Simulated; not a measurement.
# Cu4P4Na8, r2SCAN: a self-consistent calculation at fixed positions

Program: an electronic-structure code (development build), plane waves with its own PAW datasets. The cell is a slab in vacuum. It was generated, and needn't be a real material.

## Input

Lengths are in Å, energies in eV and positions fractional. Keys for the starting density, mixing and convergence are left out.

```yaml
crystal:
  lattice:
    - [5.634814, 0.0, 0.0]
    - [1.17744, 5.403058, 0.0]
    - [0.0, 0.0, 19.936067]
  atoms:
    - { symbol: Cu, position: [0.541551, 0.492658, 0.236857] }
    - { symbol: Cu, position: [0.533608, 0.454126, 0.507946] }
    - { symbol: Cu, position: [0.515644, 0.500935, 0.097015] }
    - { symbol: Cu, position: [0.553421, 0.479166, 0.363926] }
    - { symbol: P, position: [0.273516, 0.756903, 0.166065] }
    - { symbol: P, position: [0.286473, 0.738149, 0.432191] }
    - { symbol: P, position: [0.772411, 0.235804, 0.039771] }
    - { symbol: P, position: [0.824666, 0.216489, 0.304035] }
    - { symbol: Na, position: [0.693902, 0.978165, 0.164686] }
    - { symbol: Na, position: [0.766506, 0.934683, 0.430421] }
    - { symbol: Na, position: [0.334932, 0.042914, 0.034327] }
    - { symbol: Na, position: [0.356418, 0.021296, 0.299619] }
    - { symbol: Na, position: [0.99139, 0.665586, 0.026702] }
    - { symbol: Na, position: [0.017582, 0.682727, 0.296585] }
    - { symbol: Na, position: [0.060712, 0.301083, 0.169026] }
    - { symbol: Na, position: [0.095372, 0.289402, 0.426235] }
kpoints:
  mp_grid: { grid: [3, 4, 1], shift: [0.5, 0.0, 0.0] }
magnetization:
  spin_polarized: false
scf:
  occupations: { method: fermi_dirac }
  lower_state_search: "off"
hamiltonian:
  pseudopotentials: { kind: paw }
  xc: r2scan
basis:
  ecutwfc: 500
```

## Result

- Free energy: -41473.6523 eV per cell, -2592.1033 eV per atom (its zero depends on the PAW datasets)
- Energy extrapolated to zero smearing: -41473.5761 eV per cell
- Valence electrons: 168
- k-points at the start of the run: 7
- Spin: not polarised

Electrons near each atom are the smooth valence density's integral over a sphere (radii in Å: Cu 1.40, P 1.39, Na 1.40). The spheres may overlap, only waves up to 11 Å⁻¹ are summed, and the values aren't ionic charges.

| Atom | Electrons |
|---|---|
| Cu 1 | 18.53 |
| Cu 2 | 18.14 |
| Cu 3 | 18.73 |
| Cu 4 | 18.67 |
| P 5 | 4.54 |
| P 6 | 4.41 |
| P 7 | 4.45 |
| P 8 | 4.55 |
| Na 9 | 8.29 |
| Na 10 | 8.25 |
| Na 11 | 8.24 |
| Na 12 | 8.29 |
| Na 13 | 8.20 |
| Na 14 | 8.29 |
| Na 15 | 8.28 |
| Na 16 | 8.28 |

Long-wave Fourier components of the smooth valence density, as its integral over the cell times exp(-iG·r), in electrons:

| h k l | d, Å | Re | Im |
|---|---|---|---|
| 0 0 1 | 19.936 | -8.01 | -98.6 |
| 0 0 2 | 9.968 | 9.00 | -1.90 |
| 0 0 3 | 6.645 | -3.67 | -26.7 |
| 1 0 0 | 5.506 | -47.9 | 9.80 |
| 0 1 0 | 5.403 | -48.6 | -7.99 |
| 1 0 1 | 5.307 | 17.1 | 20.3 |
| 1 0 -1 | 5.307 | 5.30 | -32.6 |
| 0 1 1 | 5.215 | 9.60 | 32.2 |
| 0 1 -1 | 5.215 | 15.4 | -20.3 |
| 0 0 4 | 4.984 | 9.12 | -10.2 |
| 1 0 2 | 4.819 | -2.95 | 6.91 |
| 1 0 -2 | 4.819 | -1.12 | -7.83 |
| 0 1 2 | 4.750 | -3.95 | 0.34 |
| 0 1 -2 | 4.750 | -2.10 | -7.09 |

This state isn't known to be the ground state.
